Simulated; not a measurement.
# TlCrF4, ωPBEh: a self-consistent calculation at fixed positions

Program: an electronic-structure code (development build), plane waves with its own PAW datasets. The cell is a known structure type with other elements put in, at an estimated volume. It was generated, and needn't be a real material.

## Input

Lengths are in Å, energies in eV and positions fractional. Keys for the starting density, mixing and convergence are left out.

```yaml
crystal:
  lattice:
    - [3.624665, 0.0, 0.0]
    - [0.0, 3.624665, 0.0]
    - [0.0, 0.0, 6.370578]
  atoms:
    - { symbol: Tl, position: [0.5, 0.5, 0.5] }
    - { symbol: Cr, position: [0.0, 0.0, 0.0], spin: 3.0 }
    - { symbol: F, position: [0.5, 0.0, 0.0] }
    - { symbol: F, position: [0.0, 0.5, 0.0] }
    - { symbol: F, position: [0.0, 0.0, 0.2737] }
    - { symbol: F, position: [0.0, 0.0, 0.7263] }
kpoints:
  mp_grid: { grid: [5, 5, 3], shift: [0, 0, 0] }
magnetization:
  spin_polarized: true
scf:
  occupations: { method: fermi_dirac, width: 0.1035 }
hamiltonian:
  pseudopotentials: { kind: paw }
  xc: wpbeh
basis:
  ecutwfc: 420
```

## Result

- Free energy: -18050.7183 eV per cell, -3008.4531 eV per atom (its zero depends on the PAW datasets)
- Energy extrapolated to zero smearing: -18050.7183 eV per cell
- Valence electrons: 55
- k-points at the start of the run: 12
- Spin: collinear
- Total spin moment of the cell: about 3.0 μB

Electrons near each atom are the smooth valence density's integral over a sphere (radii in Å: Tl 1.40, Cr 1.40, F 0.96). The spheres may overlap, only waves up to 11 Å⁻¹ are summed, and the values aren't ionic charges. The spin moments are the program's own, from other spheres that don't overlap.

| Atom | Electrons | Spin moment, μB |
|---|---|---|
| Tl 1 | 11.08 | 0.00 |
| Cr 2 | 15.94 | 2.22 |
| F 3 | 6.89 | 0.04 |
| F 4 | 6.89 | 0.04 |
| F 5 | 6.82 | 0.04 |
| F 6 | 6.82 | 0.04 |

Long-wave Fourier components of the smooth valence density, as its integral over the cell times exp(-iG·r), in electrons:

| h k l | d, Å | Re | Im |
|---|---|---|---|
| 0 0 1 | 6.371 | 12.8 | 0.00 |
| 0 1 0 | 3.625 | 14.1 | 0.00 |
| 1 0 0 | 3.625 | 14.1 | 0.00 |
| 0 0 2 | 3.185 | 17.3 | 0.00 |
| 0 1 1 | 3.150 | 15.1 | 0.00 |
| 0 1 -1 | 3.150 | 15.1 | 0.00 |
| 1 0 1 | 3.150 | 15.1 | 0.00 |
| 1 0 -1 | 3.150 | 15.1 | 0.00 |
| 1 1 0 | 2.563 | 14.1 | 0.00 |
| 1 -1 0 | 2.563 | 14.1 | 0.00 |
| 0 1 2 | 2.393 | -6.57 | 0.00 |
| 0 1 -2 | 2.393 | -6.57 | 0.00 |
| 1 0 2 | 2.393 | -6.57 | 0.00 |
| 1 0 -2 | 2.393 | -6.57 | 0.00 |

This state isn't known to be the ground state. A hybrid can settle in a wrong state on a partly filled d or f shell, so these values are doubtful.
